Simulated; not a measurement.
# Pr3InO, a composed functional +U: a self-consistent calculation at fixed positions

Program: an electronic-structure code (development build), plane waves with its own PAW datasets. The cell is disordered. It was generated, and needn't be a real material.

## Input

Lengths are in Å, energies in eV and positions fractional. Keys for the starting density, mixing and convergence are left out.

```yaml
crystal:
  lattice:
    - [6.135431, -0.461564, 0.099231]
    - [-1.112901, 4.791749, 0.111869]
    - [-0.187772, 0.400371, 4.895345]
  atoms:
    - { symbol: Pr, position: [0.014648, 0.96871, 0.163561] }
    - { symbol: Pr, position: [0.620458, 0.677027, 0.708582] }
    - { symbol: Pr, position: [0.053445, 0.444537, 0.622966] }
    - { symbol: In, position: [0.344799, 0.067027, 0.639424] }
    - { symbol: O, position: [0.290462, 0.68122, 0.03572] }
kpoints:
  mp_grid: { grid: [3, 4, 4], shift: [0.0, 0.0, 0.5] }
magnetization:
  spin_polarized: false
scf:
  occupations: { method: fermi_dirac }
hamiltonian:
  pseudopotentials: { kind: paw }
  xc: { exchange: r2scan, correlation: pbe }
  hubbard:
    projectors: all-electron-ortho-atomic
    sites: [{ species: Pr, l: f, u_eff: 5.95 }]
basis:
  ecutwfc: 500
```

## Result

- Free energy: -27014.9265 eV per cell, -5402.9853 eV per atom (its zero depends on the PAW datasets)
- Energy extrapolated to zero smearing: -27014.8493 eV per cell
- Valence electrons: 58
- k-points at the start of the run: 24
- Spin: not polarised

Electrons near each atom are the smooth valence density's integral over a sphere (radii in Å: Pr 1.40, In 1.40, O 0.95). The spheres may overlap, only waves up to 11 Å⁻¹ are summed, and the values aren't ionic charges.

| Atom | Electrons |
|---|---|
| Pr 1 | 10.46 |
| Pr 2 | 10.45 |
| Pr 3 | 10.54 |
| In 4 | 11.69 |
| O 5 | 5.53 |

Eigenvalues of the Hubbard occupation matrices (for one spin):

- Pr 1 4f: 0.00 0.00 0.01 0.01 0.01 0.01 0.99
- Pr 2 4f: 0.00 0.00 0.01 0.01 0.01 0.01 0.99
- Pr 3 4f: 0.00 0.01 0.01 0.01 0.01 0.01 0.99

Long-wave Fourier components of the smooth valence density, as its integral over the cell times exp(-iG·r), in electrons:

| h k l | d, Å | Re | Im |
|---|---|---|---|
| 1 0 0 | 5.874 | 4.55 | -12.0 |
| 0 0 1 | 4.885 | -5.48 | 14.1 |
| 0 1 0 | 4.670 | 3.43 | 7.27 |
| 1 -1 0 | 4.336 | 3.42 | -0.71 |
| 1 0 1 | 3.765 | 3.04 | -9.79 |
| 1 0 -1 | 3.746 | 1.23 | 10.1 |
| 0 1 1 | 3.572 | 2.35 | 0.83 |
| 1 -1 -1 | 3.409 | 2.31 | 6.98 |
| 1 1 0 | 3.219 | -3.89 | -8.52 |
| 0 1 -1 | 3.208 | 0.38 | 12.4 |
| 1 -1 1 | 3.099 | 2.47 | 1.11 |
| 2 0 0 | 2.937 | 3.19 | -0.60 |
| 2 -1 0 | 2.905 | -3.95 | 12.0 |
| 1 1 1 | 2.788 | 22.3 | -10.1 |

This state isn't known to be the ground state.
